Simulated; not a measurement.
# F6TlCs3, PBE: a self-consistent calculation at fixed positions

Program: an electronic-structure code (development build), plane waves with its own PAW datasets. The cell is disordered. It was generated, and needn't be a real material.

## Input

Lengths are in Å, energies in eV and positions fractional. Keys for the starting density, mixing and convergence are left out.

```yaml
crystal:
  lattice:
    - [6.165682, 0.203292, -0.591894]
    - [0.851293, 6.579557, 0.258674]
    - [0.349702, 1.668738, 6.187642]
  atoms:
    - { symbol: F, position: [0.052988, 0.949436, 0.495939] }
    - { symbol: F, position: [0.127148, 0.625471, 0.740183] }
    - { symbol: F, position: [0.996298, 0.229244, 0.481684] }
    - { symbol: F, position: [0.130975, 0.50391, 0.416686] }
    - { symbol: Tl, position: [0.495827, 0.640239, 0.81355] }
    - { symbol: F, position: [0.215752, 0.74217, 0.424832] }
    - { symbol: F, position: [0.421116, 0.453568, 0.153351] }
    - { symbol: Cs, position: [0.103629, 0.024575, 0.975852] }
    - { symbol: Cs, position: [0.679498, 0.723027, 0.297109] }
    - { symbol: Cs, position: [0.553478, 0.165612, 0.588841] }
kpoints:
  mp_grid: { grid: [3, 3, 3], shift: [0.0, 0.5, 0.5] }
magnetization:
  spin_polarized: false
scf:
  occupations: { method: fermi_dirac }
  lower_state_search: "off"
hamiltonian:
  pseudopotentials: { kind: paw }
  xc: pbe
basis:
  ecutwfc: 420
```

## Result

- Free energy: -33302.4171 eV per cell, -3330.2417 eV per atom (its zero depends on the PAW datasets)
- Energy extrapolated to zero smearing: -33302.3680 eV per cell
- Valence electrons: 82
- k-points at the start of the run: 14
- Spin: not polarised

Electrons near each atom are the smooth valence density's integral over a sphere (radii in Å: F 0.96, Tl 1.40, Cs 1.40). The spheres may overlap, only waves up to 11 Å⁻¹ are summed, and the values aren't ionic charges.

| Atom | Electrons |
|---|---|
| F 1 | 6.56 |
| F 2 | 6.63 |
| F 3 | 6.57 |
| F 4 | 6.55 |
| Tl 5 | 11.24 |
| F 6 | 6.59 |
| F 7 | 6.65 |
| Cs 8 | 6.68 |
| Cs 9 | 6.70 |
| Cs 10 | 6.69 |

Long-wave Fourier components of the smooth valence density, as its integral over the cell times exp(-iG·r), in electrons:

| h k l | d, Å | Re | Im |
|---|---|---|---|
| 0 1 0 | 6.233 | -9.40 | 13.4 |
| 1 0 0 | 6.101 | 3.40 | -17.8 |
| 0 0 1 | 6.098 | -18.6 | 2.01 |
| 0 1 1 | 5.250 | -6.27 | 3.22 |
| 1 1 0 | 4.795 | 18.5 | 1.94 |
| 1 0 -1 | 4.500 | -16.5 | 6.83 |
| 1 0 1 | 4.147 | -14.6 | 1.30 |
| 1 1 1 | 4.138 | 2.54 | -1.76 |
| 1 -1 0 | 4.025 | 5.66 | 10.3 |
| 1 -1 -1 | 3.838 | 14.8 | 4.88 |
| 0 1 -1 | 3.807 | -0.20 | 0.24 |
| 1 1 -1 | 3.485 | -1.33 | -8.30 |
| 0 2 1 | 3.208 | 24.1 | -2.42 |
| 0 1 2 | 3.153 | 3.60 | -15.4 |

This state isn't known to be the ground state.
